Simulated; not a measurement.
# BaTaO3, PBEsol +U: a self-consistent calculation at fixed positions

Program: an electronic-structure code (development build), plane waves with its own PAW datasets. The cell is a known structure type with other elements put in, then strained and with its atoms displaced. It was generated, and needn't be a real material.

## Input

Lengths are in Å, energies in eV and positions fractional. Keys for the starting density, mixing and convergence are left out.

```yaml
crystal:
  lattice:
    - [3.93215, -0.043743, -0.056744]
    - [-0.043743, 3.940181, 0.023275]
    - [-0.056744, 0.023275, 4.171238]
  atoms:
    - { symbol: Ba, position: [0.479573, 0.546676, 0.444161] }
    - { symbol: Ta, position: [0.973819, 0.032202, 0.987671] }
    - { symbol: O, position: [0.993218, 0.930207, 0.5236] }
    - { symbol: O, position: [0.524258, 0.972367, 0.025287] }
    - { symbol: O, position: [0.069234, 0.51402, 0.059337] }
kpoints:
  mp_grid: { grid: [5, 5, 4], shift: [0.0, 0.0, 0.0] }
magnetization:
  spin_polarized: false
scf:
  occupations: { method: fermi_dirac }
  lower_state_search: "off"
hamiltonian:
  pseudopotentials: { kind: paw }
  xc: pbesol
  hubbard:
    projectors: all-electron-ortho-atomic
    sites:
      - { species: Ta, l: d, u_eff: 6.41 }
      - { species: O, l: p, u_eff: 6.65 }
basis:
  ecutwfc: 420
```

## Result

- Free energy: -17342.6698 eV per cell, -3468.5340 eV per atom (its zero depends on the PAW datasets)
- Energy extrapolated to zero smearing: -17342.6575 eV per cell
- Valence electrons: 41
- k-points at the start of the run: 51
- Spin: not polarised

Electrons near each atom are the smooth valence density's integral over a sphere (radii in Å: Ba 1.40, Ta 1.40, O 0.95). The spheres may overlap, only waves up to 11 Å⁻¹ are summed, and the values aren't ionic charges.

| Atom | Electrons |
|---|---|
| Ba 1 | 7.62 |
| Ta 2 | 11.91 |
| O 3 | 5.86 |
| O 4 | 5.98 |
| O 5 | 5.95 |

Eigenvalues of the Hubbard occupation matrices (for one spin):

- Ta 2 5d: 0.15 0.17 0.27 0.30 0.61
- O 3 2p: 0.84 0.90 0.91
- O 4 2p: 0.84 0.87 0.88
- O 5 2p: 0.84 0.90 0.91

Long-wave Fourier components of the smooth valence density, as its integral over the cell times exp(-iG·r), in electrons:

| h k l | d, Å | Re | Im |
|---|---|---|---|
| 0 0 1 | 4.170 | 8.20 | -3.25 |
| 0 1 0 | 3.939 | 7.86 | 3.46 |
| 1 0 0 | 3.930 | 7.70 | -0.54 |
| 1 0 -1 | 2.901 | 4.87 | -1.35 |
| 0 1 1 | 2.879 | 5.44 | 0.20 |
| 0 1 -1 | 2.848 | 4.65 | -5.85 |
| 1 0 1 | 2.821 | 2.93 | 1.40 |
| 1 -1 0 | 2.813 | 4.11 | 4.58 |
| 1 1 0 | 2.752 | 4.42 | 3.41 |
| 1 -1 -1 | 2.363 | -8.64 | 2.73 |
| 1 1 -1 | 2.309 | -7.31 | -1.97 |
| 1 -1 1 | 2.303 | -6.46 | 6.87 |
| 1 1 1 | 2.285 | -6.69 | 2.06 |
| 0 0 2 | 2.085 | 13.3 | -2.93 |

This state isn't known to be the ground state.
